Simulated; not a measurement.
# P4Au4Ca3, PBE: a self-consistent calculation at fixed positions

Program: an electronic-structure code (development build), plane waves with its own PAW datasets. The cell is a crystal's, with a point defect. It was generated, and needn't be a real material.

## Input

Lengths are in Å, energies in eV and positions fractional. Keys for the starting density, mixing and convergence are left out.

```yaml
crystal:
  lattice:
    - [6.29155, 3.630568, -0.140385]
    - [-2.086617, 3.612266, -0.092954]
    - [4.145116, -0.215225, 7.844378]
  atoms:
    - { symbol: P, position: [0.313899, 0.378414, 0.729246] }
    - { symbol: P, position: [0.769634, 0.846925, 0.753171] }
    - { symbol: P, position: [0.205597, 0.130454, 0.244417] }
    - { symbol: P, position: [0.730016, 0.656021, 0.23063] }
    - { symbol: Au, position: [0.048917, 0.67115, 0.248804] }
    - { symbol: Au, position: [0.476747, 0.15433, 0.268851] }
    - { symbol: Au, position: [0.479707, 0.836125, 0.741217] }
    - { symbol: Au, position: [0.97146, 0.458731, 0.74573] }
    - { symbol: Ca, position: [0.488969, 0.495369, 0.997119] }
    - { symbol: Ca, position: [0.265806, 0.768048, 0.491805] }
    - { symbol: Ca, position: [0.775119, 0.278911, 0.498595] }
kpoints:
  mp_grid: { grid: [3, 5, 3], shift: [0.0, 0.5, 0.5] }
magnetization:
  spin_polarized: false
scf:
  occupations: { method: fermi_dirac }
  lower_state_search: "off"
hamiltonian:
  pseudopotentials: { kind: paw }
  xc: pbe
basis:
  ecutwfc: 420
```

## Result

- Free energy: -61075.2254 eV per cell, -5552.2932 eV per atom (its zero depends on the PAW datasets)
- Energy extrapolated to zero smearing: -61075.1554 eV per cell
- Valence electrons: 126
- k-points at the start of the run: 23
- Spin: not polarised

Electrons near each atom are the smooth valence density's integral over a sphere (radii in Å: P 1.39, Au 1.40, Ca 1.40). The spheres may overlap, only waves up to 11 Å⁻¹ are summed, and the values aren't ionic charges.

| Atom | Electrons |
|---|---|
| P 1 | 4.78 |
| P 2 | 5.27 |
| P 3 | 5.47 |
| P 4 | 4.43 |
| Au 5 | 18.13 |
| Au 6 | 18.22 |
| Au 7 | 18.29 |
| Au 8 | 18.07 |
| Ca 9 | 8.49 |
| Ca 10 | 8.55 |
| Ca 11 | 8.53 |

Long-wave Fourier components of the smooth valence density, as its integral over the cell times exp(-iG·r), in electrons:

| h k l | d, Å | Re | Im |
|---|---|---|---|
| 0 0 1 | 7.858 | -12.1 | -0.29 |
| 1 0 0 | 6.689 | -9.22 | -6.99 |
| 1 0 1 | 6.496 | -15.1 | -0.71 |
| 1 0 -1 | 4.328 | 2.82 | 1.54 |
| 1 0 2 | 4.173 | -5.34 | 2.18 |
| 0 1 -1 | 4.074 | 0.32 | 9.93 |
| 0 1 0 | 3.986 | -12.5 | 9.85 |
| 0 0 2 | 3.929 | -46.3 | 0.41 |
| 2 0 1 | 3.630 | -0.16 | -0.90 |
| 1 -1 1 | 3.618 | -16.5 | -4.65 |
| 1 1 0 | 3.612 | -16.4 | 2.37 |
| 1 1 -1 | 3.356 | -36.0 | 8.80 |
| 2 0 0 | 3.345 | 33.4 | 8.45 |
| 0 1 -2 | 3.334 | -4.62 | -11.5 |

This state isn't known to be the ground state.
